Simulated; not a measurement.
# Sr2CuO3, a composed functional: a self-consistent calculation at fixed positions

Program: an electronic-structure code (development build), plane waves with its own PAW datasets. The cell matches entry 2002247 of the Crystallography Open Database, at 0.979 times its volume per atom.

## Input

Lengths are in Å, energies in eV and positions fractional. Keys for the starting density, mixing and convergence are left out.

```yaml
crystal:
  lattice:
    - [-6.29833904, 1.94192168, 1.72995835]
    - [6.29833904, -1.94192168, 1.72995835]
    - [6.29833904, 1.94192168, -1.72995835]
  atoms:
    - { symbol: Sr, position: [0.5, 0.3524, 0.8524] }
    - { symbol: Sr, position: [0.5, 0.6476, 0.1476] }
    - { symbol: Cu, position: [0.5, 0.0, 0.5], spin: 1.0 }
    - { symbol: O, position: [0.5, 0.154, 0.654] }
    - { symbol: O, position: [0.5, 0.846, 0.346] }
    - { symbol: O, position: [0.0, 0.0, 0.0] }
kpoints:
  mp_grid: { grid: [7, 5, 5], shift: [0, 0, 0] }
magnetization:
  spin_polarized: true
scf:
  occupations: { method: fermi_dirac }
hamiltonian:
  pseudopotentials: { kind: paw }
  xc:
    exchange: pbe
    correlation: pbe
    exx: { coeff: 0.436, omega: 0.285 }
basis:
  ecutwfc: 420
```

## Result

- Free energy: -15427.4702 eV per cell, -2571.2450 eV per atom (its zero depends on the PAW datasets)
- Energy extrapolated to zero smearing: -15427.4702 eV per cell
- Valence electrons: 57
- k-points at the start of the run: 88
- Spin: collinear
- Total spin moment of the cell: about 1.0 μB

Electrons near each atom are the smooth valence density's integral over a sphere (radii in Å: Sr 1.40, Cu 1.40, O 0.95). The spheres may overlap, only waves up to 11 Å⁻¹ are summed, and the values aren't ionic charges. The spin moments are the program's own, from other spheres that don't overlap.

| Atom | Electrons | Spin moment, μB |
|---|---|---|
| Sr 1 | 8.13 | 0.00 |
| Sr 2 | 8.13 | 0.00 |
| Cu 3 | 19.13 | 0.78 |
| O 4 | 5.73 | 0.07 |
| O 5 | 5.73 | 0.07 |
| O 6 | 5.79 | 0.11 |

Long-wave Fourier components of the smooth valence density, as its integral over the cell times exp(-iG·r), in electrons:

| h k l | d, Å | Re | Im |
|---|---|---|---|
| 1 -1 -1 | 6.298 | 14.7 | 0.00 |
| 0 0 1 | 3.711 | -9.30 | 0.00 |
| 1 -1 0 | 3.711 | -9.30 | 0.00 |
| 0 1 0 | 3.336 | 19.3 | 0.00 |
| 1 0 -1 | 3.336 | 19.3 | 0.00 |
| 2 -2 -2 | 3.149 | 3.86 | 0.00 |
| 1 -1 -2 | 2.851 | -9.12 | 0.00 |
| 2 -2 -1 | 2.851 | -9.12 | 0.00 |
| 1 -2 -1 | 2.670 | 17.2 | 0.00 |
| 2 -1 -2 | 2.670 | 17.2 | 0.00 |
| 0 1 -1 | 2.583 | -25.2 | 0.00 |
| 1 0 0 | 2.583 | -25.2 | 0.00 |
| 0 1 1 | 2.390 | -4.40 | 0.00 |
| 1 0 -2 | 2.390 | -4.40 | 0.00 |

This state isn't known to be the ground state.
